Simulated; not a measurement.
# Ni4Eu2, PBE: a self-consistent calculation at fixed positions

Program: an electronic-structure code (development build), plane waves with its own PAW datasets. The cell is a known structure type with other elements put in, then strained and with its atoms displaced. It was generated, and needn't be a real material.

## Input

Lengths are in Å, energies in eV and positions fractional. Keys for the starting density, mixing and convergence are left out.

```yaml
crystal:
  lattice:
    - [0.019245, 3.871927, 3.818376]
    - [3.899691, -0.005197, 3.842818]
    - [3.872775, 3.869453, 0.021719]
  atoms:
    - { symbol: Ni, position: [0.63309, 0.632592, 0.631115] }
    - { symbol: Ni, position: [0.113822, 0.623883, 0.608497] }
    - { symbol: Ni, position: [0.608057, 0.593505, 0.16488] }
    - { symbol: Ni, position: [0.62861, 0.138503, 0.600012] }
    - { symbol: Eu, position: [0.040754, 0.002591, 0.981509] }
    - { symbol: Eu, position: [0.267476, 0.269975, 0.209672] }
kpoints:
  mp_grid: { grid: [4, 4, 4], shift: [0.0, 0.5, 0.5] }
magnetization:
  spin_polarized: false
scf:
  occupations: { method: fermi_dirac }
  lower_state_search: "off"
hamiltonian:
  pseudopotentials: { kind: paw }
  xc: pbe
basis:
  ecutwfc: 420
```

## Result

- Free energy: -40879.6015 eV per cell, -6813.2669 eV per atom (its zero depends on the PAW datasets)
- Energy extrapolated to zero smearing: -40878.7062 eV per cell
- Valence electrons: 106
- k-points at the start of the run: 32
- Spin: not polarised

Electrons near each atom are the smooth valence density's integral over a sphere (radii in Å: Ni 1.38, Eu 1.40). The spheres may overlap, only waves up to 11 Å⁻¹ are summed, and the values aren't ionic charges.

| Atom | Electrons |
|---|---|
| Ni 1 | 17.40 |
| Ni 2 | 17.42 |
| Ni 3 | 17.43 |
| Ni 4 | 17.42 |
| Eu 5 | 14.78 |
| Eu 6 | 14.77 |

Long-wave Fourier components of the smooth valence density, as its integral over the cell times exp(-iG·r), in electrons:

| h k l | d, Å | Re | Im |
|---|---|---|---|
| 0 1 0 | 4.475 | -13.7 | 6.61 |
| 1 1 1 | 4.467 | -5.18 | -16.2 |
| 1 0 0 | 4.437 | -10.9 | 6.82 |
| 0 0 1 | 4.433 | -11.9 | 6.40 |
| 0 1 1 | 3.876 | 0.11 | -0.24 |
| 1 0 1 | 3.873 | 0.23 | -3.50 |
| 1 1 0 | 3.820 | 3.38 | 0.21 |
| 1 -1 0 | 2.743 | 17.3 | -4.80 |
| 1 1 2 | 2.737 | 16.9 | 13.1 |
| 1 2 1 | 2.737 | 16.9 | 6.05 |
| 0 1 -1 | 2.721 | 18.3 | -8.27 |
| 2 1 1 | 2.719 | 17.1 | -2.69 |
| 1 0 -1 | 2.704 | 16.8 | -12.8 |
| 0 2 1 | 2.343 | 25.4 | 23.2 |

This state isn't known to be the ground state.
